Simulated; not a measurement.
# Cu2Hg2As2S6Se, a composed functional +U: a self-consistent calculation at fixed positions

Program: an electronic-structure code (development build), plane waves with its own PAW datasets. The cell is a crystal's, with a point defect. It was generated, and needn't be a real material.

## Input

Lengths are in Å, energies in eV and positions fractional. Keys for the starting density, mixing and convergence are left out.

```yaml
crystal:
  lattice:
    - [-7.573093, 0.08739, 0.128086]
    - [-1.369137, -5.515395, 3.122241]
    - [-1.496684, 5.48965, 3.014012]
  atoms:
    - { symbol: Cu, position: [0.747411, 0.984617, 0.026919] }
    - { symbol: Cu, position: [0.249154, 0.026211, 0.976669] }
    - { symbol: Hg, position: [0.211215, 0.709732, 0.335424] }
    - { symbol: Hg, position: [0.710235, 0.336799, 0.699105] }
    - { symbol: As, position: [0.71601, 0.661879, 0.369989] }
    - { symbol: As, position: [0.206435, 0.375451, 0.674291] }
    - { symbol: S, position: [0.580289, 0.415603, 0.44152] }
    - { symbol: S, position: [0.078469, 0.439552, 0.421636] }
    - { symbol: S, position: [0.015607, 0.181302, 0.752204] }
    - { symbol: S, position: [0.521254, 0.751408, 0.183521] }
    - { symbol: S, position: [0.565068, 0.022828, 0.770317] }
    - { symbol: S, position: [0.062946, 0.766057, 0.019577] }
    - { symbol: Se, position: [0.888004, 0.228908, 0.278435] }
kpoints:
  mp_grid: { grid: [3, 4, 4], shift: [0.0, 0.0, 0.0] }
magnetization:
  spin_polarized: false
scf:
  occupations: { method: fermi_dirac }
  lower_state_search: "off"
hamiltonian:
  pseudopotentials: { kind: paw }
  xc:
    exchange: { pbe: { weight: 1.0, kappa: 1.209, mu: 0.1214 } }
    correlation: pbesol
  hubbard:
    projectors: all-electron-ortho-atomic
    sites: [{ species: Cu, l: d, u: 5.05, j: 0.95 }]
total_charge: -2
basis:
  ecutwfc: 420
```

## Result

- Free energy: -60848.3420 eV per cell, -4680.6417 eV per atom (its zero depends on the PAW datasets)
- Energy extrapolated to zero smearing: -60848.2422 eV per cell
- Valence electrons: 162
- k-points at the start of the run: 26
- Spin: not polarised

Electrons near each atom are the smooth valence density's integral over a sphere (radii in Å: Cu 1.40, Hg 1.40, As 1.40, S 1.32, Se 1.40). The spheres may overlap, only waves up to 11 Å⁻¹ are summed, and the values aren't ionic charges.

| Atom | Electrons |
|---|---|
| Cu 1 | 18.56 |
| Cu 2 | 18.46 |
| Hg 3 | 18.80 |
| Hg 4 | 18.98 |
| As 5 | 14.40 |
| As 6 | 14.40 |
| S 7 | 5.84 |
| S 8 | 5.64 |
| S 9 | 5.47 |
| S 10 | 5.44 |
| S 11 | 5.39 |
| S 12 | 5.49 |
| Se 13 | 15.93 |

Eigenvalues of the Hubbard occupation matrices (for one spin):

- Cu 1 3d: 0.98 0.98 0.99 0.99 0.99
- Cu 2 3d: 0.97 0.98 0.99 0.99 1.00

Long-wave Fourier components of the smooth valence density, as its integral over the cell times exp(-iG·r), in electrons:

| h k l | d, Å | Re | Im |
|---|---|---|---|
| 1 0 0 | 6.805 | 11.7 | 9.88 |
| 0 1 -1 | 5.501 | 16.7 | 4.36 |
| 0 1 0 | 5.371 | 5.92 | -10.8 |
| 1 0 1 | 5.309 | 3.06 | -11.9 |
| 0 0 1 | 5.281 | 1.79 | -9.84 |
| 1 1 0 | 5.281 | 15.3 | -10.4 |
| 1 -1 1 | 4.341 | 18.6 | 3.56 |
| 1 1 -1 | 4.218 | -0.88 | 15.1 |
| 1 -1 0 | 3.612 | -13.5 | 9.83 |
| 2 0 1 | 3.574 | 4.80 | 7.62 |
| 1 0 -1 | 3.549 | -4.86 | 6.07 |
| 2 1 0 | 3.530 | 3.53 | 10.9 |
| 2 0 0 | 3.403 | -58.0 | -23.2 |
| 1 1 1 | 3.386 | -10.1 | -6.94 |

This state isn't known to be the ground state.
